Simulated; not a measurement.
# La4HIn2, a composed functional: a self-consistent calculation at fixed positions

Program: an electronic-structure code (development build), plane waves with its own PAW datasets. The cell is a known structure type with other elements put in, at an estimated volume. It was generated, and needn't be a real material.

## Input

Lengths are in Å, energies in eV and positions fractional. Keys for the starting density, mixing and convergence are left out.

```yaml
crystal:
  lattice:
    - [0.0, 5.919065, 0.0]
    - [5.919065, 0.0, 0.0]
    - [2.959533, 2.959533, -6.058724]
  atoms:
    - { symbol: La, position: [0.367, 0.407, 0.726] }
    - { symbol: La, position: [0.593, 0.093, 0.274] }
    - { symbol: La, position: [0.907, 0.867, 0.726] }
    - { symbol: La, position: [0.133, 0.633, 0.274] }
    - { symbol: H, position: [0.0, 0.0, 0.0] }
    - { symbol: In, position: [0.75, 0.25, 0.5] }
    - { symbol: In, position: [0.5, 0.5, 0.0] }
kpoints:
  mp_grid: { grid: [4, 4, 3], shift: [0.5, 0.5, 0.5] }
magnetization:
  spin_polarized: false
scf:
  occupations: { method: methfessel_paxton, width: 0.0192 }
  lower_state_search: "off"
hamiltonian:
  pseudopotentials: { kind: paw }
  xc: { exchange: r2scan, correlation: pbe }
basis:
  ecutwfc: 500
```

## Result

- Free energy: -36288.9383 eV per cell, -5184.1340 eV per atom (its zero depends on the PAW datasets)
- Energy extrapolated to zero smearing: -36288.9382 eV per cell
- Valence electrons: 71
- k-points at the start of the run: 24
- Spin: not polarised

Electrons near each atom are the smooth valence density's integral over a sphere (radii in Å: La 1.40, H 0.66, In 1.40). The spheres may overlap, only waves up to 11 Å⁻¹ are summed, and the values aren't ionic charges.

| Atom | Electrons |
|---|---|
| La 1 | 8.37 |
| La 2 | 8.37 |
| La 3 | 8.37 |
| La 4 | 8.37 |
| H 5 | 0.62 |
| In 6 | 12.13 |
| In 7 | 12.07 |

Long-wave Fourier components of the smooth valence density, as its integral over the cell times exp(-iG·r), in electrons:

| h k l | d, Å | Re | Im |
|---|---|---|---|
| 0 0 1 | 6.059 | -4.07 | 0.00 |
| 0 1 1 | 5.319 | -9.96 | 7.97 |
| 1 0 1 | 5.319 | -9.95 | -7.97 |
| 0 1 0 | 5.319 | -9.96 | -7.97 |
| 1 0 0 | 5.319 | -9.96 | 7.97 |
| 1 1 1 | 4.185 | 0.43 | 0.00 |
| 1 -1 0 | 4.185 | 0.43 | 0.00 |
| 1 1 2 | 3.444 | 18.1 | -18.9 |
| 1 -1 1 | 3.444 | 18.1 | 18.9 |
| 1 -1 -1 | 3.444 | 18.1 | -18.9 |
| 1 1 0 | 3.444 | 18.1 | 18.9 |
| 0 1 2 | 3.336 | -7.50 | -9.43 |
| 1 0 2 | 3.336 | -7.49 | 9.44 |
| 0 1 -1 | 3.336 | -7.49 | 9.42 |

This state isn't known to be the ground state.
